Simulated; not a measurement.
# Ca2Au4, PBE: a self-consistent calculation at fixed positions

Program: an electronic-structure code (development build), plane waves with its own PAW datasets. The cell is strained, with displaced atoms. It was generated, and needn't be a real material.

## Input

Lengths are in Å, energies in eV and positions fractional. Keys for the starting density, mixing and convergence are left out.

```yaml
crystal:
  lattice:
    - [-2.32945, 3.57381, 4.043715]
    - [4.539425, -0.06965, -0.006967]
    - [2.222174, 3.537433, -4.072982]
  atoms:
    - { symbol: Ca, position: [0.797805, 0.550101, 0.686691] }
    - { symbol: Ca, position: [0.205443, 0.458835, 0.312025] }
    - { symbol: Au, position: [0.225615, 0.168947, 0.893545] }
    - { symbol: Au, position: [0.615967, 0.173859, 0.279277] }
    - { symbol: Au, position: [0.783414, 0.856574, 0.115981] }
    - { symbol: Au, position: [0.373396, 0.828719, 0.714147] }
kpoints:
  mp_grid: { grid: [4, 5, 4], shift: [0.0, 0.0, 0.0] }
magnetization:
  spin_polarized: false
scf:
  occupations: { method: gaussian, width: 0.026 }
  lower_state_search: "off"
hamiltonian:
  pseudopotentials: { kind: paw }
  xc: pbe
basis:
  ecutwfc: 420
```

## Result

- Free energy: -56234.9354 eV per cell, -9372.4892 eV per atom (its zero depends on the PAW datasets)
- Energy extrapolated to zero smearing: -56234.9351 eV per cell
- Valence electrons: 96
- k-points at the start of the run: 42
- Spin: not polarised

Electrons near each atom are the smooth valence density's integral over a sphere (radii in Å: Ca 1.40, Au 1.40). The spheres may overlap, only waves up to 11 Å⁻¹ are summed, and the values aren't ionic charges.

| Atom | Electrons |
|---|---|
| Ca 1 | 8.42 |
| Ca 2 | 8.43 |
| Au 3 | 17.96 |
| Au 4 | 17.96 |
| Au 5 | 17.94 |
| Au 6 | 17.95 |

Long-wave Fourier components of the smooth valence density, as its integral over the cell times exp(-iG·r), in electrons:

| h k l | d, Å | Re | Im |
|---|---|---|---|
| 0 0 1 | 5.368 | 12.1 | -0.91 |
| 1 0 0 | 5.324 | -13.0 | -1.00 |
| 1 0 -1 | 4.055 | -18.8 | -0.37 |
| 1 -1 -1 | 3.966 | 14.5 | 1.18 |
| 0 1 0 | 3.955 | 16.1 | -1.01 |
| 1 -1 0 | 3.879 | -0.91 | 0.23 |
| 0 1 1 | 3.773 | 1.24 | -3.30 |
| 1 0 1 | 3.554 | 30.0 | 0.07 |
| 0 1 -1 | 2.805 | 21.1 | -0.58 |
| 2 -1 -1 | 2.800 | -19.0 | -0.68 |
| 1 -1 -2 | 2.772 | 18.5 | -0.50 |
| 1 1 0 | 2.752 | -15.1 | 2.04 |
| 1 -1 1 | 2.685 | 27.1 | 0.49 |
| 0 0 2 | 2.684 | -22.8 | -1.07 |

This state isn't known to be the ground state.
